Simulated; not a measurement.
# As2O6Ba6B2, r2SCAN: a self-consistent calculation at fixed positions

Program: an electronic-structure code (development build), plane waves with its own PAW datasets. The cell matches entry 8103921 of the Crystallography Open Database, at 1.005 times its volume per atom.

## Input

Lengths are in Å, energies in eV and positions fractional. Keys for the starting density, mixing and convergence are left out.

```yaml
crystal:
  lattice:
    - [5.537463, 0.0, 0.0]
    - [-2.768731, 4.795585, 0.0]
    - [0.0, 0.0, 13.62929]
  atoms:
    - { symbol: As, position: [0.0, 0.0, 0.0] }
    - { symbol: As, position: [0.0, 0.0, 0.5] }
    - { symbol: O, position: [0.5225, 0.045, 0.25] }
    - { symbol: O, position: [0.4775, 0.5225, 0.75] }
    - { symbol: O, position: [0.955, 0.4775, 0.25] }
    - { symbol: O, position: [0.4775, 0.955, 0.75] }
    - { symbol: O, position: [0.5225, 0.4775, 0.25] }
    - { symbol: O, position: [0.045, 0.5225, 0.75] }
    - { symbol: Ba, position: [0.33333, 0.66667, 0.09945] }
    - { symbol: Ba, position: [0.66666, 0.33333, 0.59945] }
    - { symbol: Ba, position: [0.33333, 0.66667, 0.40055] }
    - { symbol: Ba, position: [0.66667, 0.33334, 0.90055] }
    - { symbol: B, position: [0.33333, 0.66667, 0.75] }
    - { symbol: B, position: [0.66666, 0.33333, 0.25] }
    - { symbol: Ba, position: [0.0, 0.0, 0.25] }
    - { symbol: Ba, position: [0.0, 0.0, 0.75] }
kpoints:
  mp_grid: { grid: [4, 4, 2], shift: [0.0, 0.0, 0.0] }
magnetization:
  spin_polarized: false
scf:
  occupations: { method: fermi_dirac }
  lower_state_search: "off"
hamiltonian:
  pseudopotentials: { kind: paw }
  xc: r2scan
basis:
  ecutwfc: 500
```

## Result

- Free energy: -49265.5523 eV per cell, -3079.0970 eV per atom (its zero depends on the PAW datasets)
- Energy extrapolated to zero smearing: -49265.5522 eV per cell
- Valence electrons: 132
- k-points at the start of the run: 8
- Spin: not polarised

Electrons near each atom are the smooth valence density's integral over a sphere (radii in Å: As 1.40, O 0.95, Ba 1.40, B 1.15). The spheres may overlap, only waves up to 11 Å⁻¹ are summed, and the values aren't ionic charges.

| Atom | Electrons |
|---|---|
| As 1 | 14.07 |
| As 2 | 14.07 |
| O 3 | 5.88 |
| O 4 | 5.88 |
| O 5 | 5.88 |
| O 6 | 5.88 |
| O 7 | 5.88 |
| O 8 | 5.88 |
| Ba 9 | 7.35 |
| Ba 10 | 7.35 |
| Ba 11 | 7.35 |
| Ba 12 | 7.35 |
| B 13 | 5.29 |
| B 14 | 5.29 |
| Ba 15 | 7.41 |
| Ba 16 | 7.41 |

Long-wave Fourier components of the smooth valence density, as the integral over the cell of the density times exp(-iG·r), in electrons:

| h k l | d, Å | Re | Im |
|---|---|---|---|
| 0 0 2 | 6.815 | -17.5 | 0.00 |
| 0 1 0 | 4.796 | 12.8 | 0.00 |
| 1 0 0 | 4.796 | 12.8 | 0.00 |
| 1 -1 0 | 4.796 | 12.8 | 0.00 |
| 1 0 1 | 4.524 | -2.62 | 0.00 |
| 1 0 -1 | 4.524 | 2.62 | 0.00 |
| 1 -1 1 | 4.524 | 2.62 | 0.00 |
| 1 -1 -1 | 4.524 | -2.62 | 0.00 |
| 0 1 1 | 4.524 | 2.62 | 0.00 |
| 0 1 -1 | 4.524 | -2.62 | 0.00 |
| 0 1 2 | 3.922 | 22.7 | 0.00 |
| 0 1 -2 | 3.922 | 22.7 | 0.00 |
| 1 0 2 | 3.922 | 22.7 | 0.00 |
| 1 0 -2 | 3.922 | 22.7 | 0.00 |

This state isn't known to be the ground state.
